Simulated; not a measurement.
# Ge2HfO8, r2SCAN: a self-consistent calculation at fixed positions

Program: an electronic-structure code (development build), plane waves with its own PAW datasets. The cell is a crystal's, with a point defect. It was generated, and needn't be a real material.

## Input

Lengths are in Å, energies in eV and positions fractional. Keys for the starting density, mixing and convergence are left out.

```yaml
crystal:
  lattice:
    - [-0.094055, 4.810701, -0.004669]
    - [4.937633, -0.094055, 0.079468]
    - [2.336004, 2.363363, -5.150744]
  atoms:
    - { symbol: Ge, position: [0.975726, 0.993393, 0.994818] }
    - { symbol: Ge, position: [0.768016, 0.257991, 0.485673] }
    - { symbol: Hf, position: [0.268071, 0.763247, 0.493002] }
    - { symbol: O, position: [0.281089, 0.376489, 0.779874] }
    - { symbol: O, position: [0.151313, 0.192319, 0.307901] }
    - { symbol: O, position: [0.921195, 0.898642, 0.808701] }
    - { symbol: O, position: [0.557775, 0.50658, 0.376109] }
    - { symbol: O, position: [0.511881, 0.902391, 0.677593] }
    - { symbol: O, position: [0.610062, 0.092329, 0.189696] }
    - { symbol: O, position: [0.854005, 0.450357, 0.638865] }
    - { symbol: O, position: [0.166921, 0.733895, 0.167307] }
kpoints:
  mp_grid: { grid: [4, 4, 4], shift: [0.0, 0.5, 0.5] }
magnetization:
  spin_polarized: false
scf:
  occupations: { method: fermi_dirac }
  lower_state_search: "off"
hamiltonian:
  pseudopotentials: { kind: paw }
  xc: r2scan
basis:
  ecutwfc: 500
```

## Result

- Free energy: -28878.2187 eV per cell, -2625.2926 eV per atom (its zero depends on the PAW datasets)
- Energy extrapolated to zero smearing: -28878.0335 eV per cell
- Valence electrons: 102
- k-points at the start of the run: 32
- Spin: not polarised

Electrons near each atom are the smooth valence density's integral over a sphere (radii in Å: Ge 1.40, Hf 1.40, O 0.95). The spheres may overlap, only waves up to 11 Å⁻¹ are summed, and the values aren't ionic charges.

| Atom | Electrons |
|---|---|
| Ge 1 | 15.05 |
| Ge 2 | 14.86 |
| Hf 3 | 24.31 |
| O 4 | 5.52 |
| O 5 | 5.56 |
| O 6 | 6.01 |
| O 7 | 5.73 |
| O 8 | 5.63 |
| O 9 | 5.65 |
| O 10 | 5.73 |
| O 11 | 5.55 |

Long-wave Fourier components of the smooth valence density, as its integral over the cell times exp(-iG·r), in electrons:

| h k l | d, Å | Re | Im |
|---|---|---|---|
| 0 0 1 | 5.186 | -25.9 | -0.78 |
| 0 1 0 | 4.512 | 12.7 | 8.73 |
| 0 1 1 | 4.399 | 13.0 | -6.91 |
| 1 0 1 | 4.364 | 11.6 | 11.1 |
| 1 0 0 | 4.361 | 8.14 | -9.48 |
| 1 -1 0 | 3.511 | -17.8 | 2.96 |
| 1 1 1 | 3.379 | -16.8 | 9.76 |
| 1 -1 1 | 2.940 | 30.4 | 4.75 |
| 1 -1 -1 | 2.876 | 36.6 | -3.95 |
| 0 1 -1 | 2.876 | 16.7 | -3.63 |
| 1 1 0 | 2.859 | 32.8 | -0.44 |
| 1 0 2 | 2.808 | 10.5 | -0.28 |
| 1 0 -1 | 2.806 | 16.5 | 2.86 |
| 1 1 2 | 2.803 | 38.0 | -0.10 |

This state isn't known to be the ground state.
